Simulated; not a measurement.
# Lu2K2S4, r2SCAN: a self-consistent calculation at fixed positions

Program: an electronic-structure code (development build), plane waves with its own PAW datasets. The cell is strained, with displaced atoms. It was generated, and needn't be a real material.

## Input

Lengths are in Å, energies in eV and positions fractional. Keys for the starting density, mixing and convergence are left out.

```yaml
crystal:
  lattice:
    - [6.056247, 3.462582, -0.122959]
    - [-1.959556, 3.360057, -0.033119]
    - [-2.07208, 0.984452, 7.284952]
  atoms:
    - { symbol: Lu, position: [0.230776, 0.2453, 0.49553] }
    - { symbol: Lu, position: [0.73371, 0.738979, 0.491716] }
    - { symbol: K, position: [0.997129, 0.949307, 0.0034] }
    - { symbol: K, position: [0.472081, 0.527154, 0.998658] }
    - { symbol: S, position: [0.118438, 0.664527, 0.688431] }
    - { symbol: S, position: [0.613204, 0.156672, 0.690961] }
    - { symbol: S, position: [0.363756, 0.837985, 0.318233] }
    - { symbol: S, position: [0.883845, 0.35311, 0.309689] }
kpoints:
  mp_grid: { grid: [3, 5, 3], shift: [0.0, 0.5, 0.5] }
magnetization:
  spin_polarized: false
scf:
  occupations: { method: fermi_dirac }
  lower_state_search: "off"
hamiltonian:
  pseudopotentials: { kind: paw }
  xc: r2scan
basis:
  ecutwfc: 500
```

## Result

- Free energy: -36212.3565 eV per cell, -4526.5446 eV per atom (its zero depends on the PAW datasets)
- Energy extrapolated to zero smearing: -36212.3565 eV per cell
- Valence electrons: 92
- k-points at the start of the run: 23
- Spin: not polarised

Electrons near each atom are the smooth valence density's integral over a sphere (radii in Å: Lu 1.40, K 1.40, S 1.32). The spheres may overlap, only waves up to 11 Å⁻¹ are summed, and the values aren't ionic charges.

| Atom | Electrons |
|---|---|
| Lu 1 | 22.95 |
| Lu 2 | 22.83 |
| K 3 | 7.86 |
| K 4 | 7.85 |
| S 5 | 5.48 |
| S 6 | 5.43 |
| S 7 | 5.51 |
| S 8 | 5.50 |

Long-wave Fourier components of the smooth valence density, as its integral over the cell times exp(-iG·r), in electrons:

| h k l | d, Å | Re | Im |
|---|---|---|---|
| 0 0 1 | 7.277 | -38.4 | -1.79 |
| 1 0 0 | 6.847 | 0.90 | -1.78 |
| 1 0 -1 | 5.546 | -0.59 | 0.08 |
| 1 0 1 | 4.568 | -0.01 | -1.34 |
| 0 1 0 | 3.773 | -1.12 | 3.16 |
| 0 1 1 | 3.741 | 1.06 | 3.01 |
| 0 0 2 | 3.638 | 39.2 | 3.10 |
| 1 0 -2 | 3.504 | 0.72 | -0.53 |
| 2 0 0 | 3.424 | -24.3 | -6.00 |
| 1 -1 -1 | 3.370 | -23.7 | -0.37 |
| 1 1 0 | 3.360 | -22.8 | -3.93 |
| 2 0 -1 | 3.356 | 34.4 | 7.93 |
| 1 -1 0 | 3.252 | 34.0 | 1.83 |
| 1 1 1 | 3.203 | 33.5 | 8.85 |

This state isn't known to be the ground state.
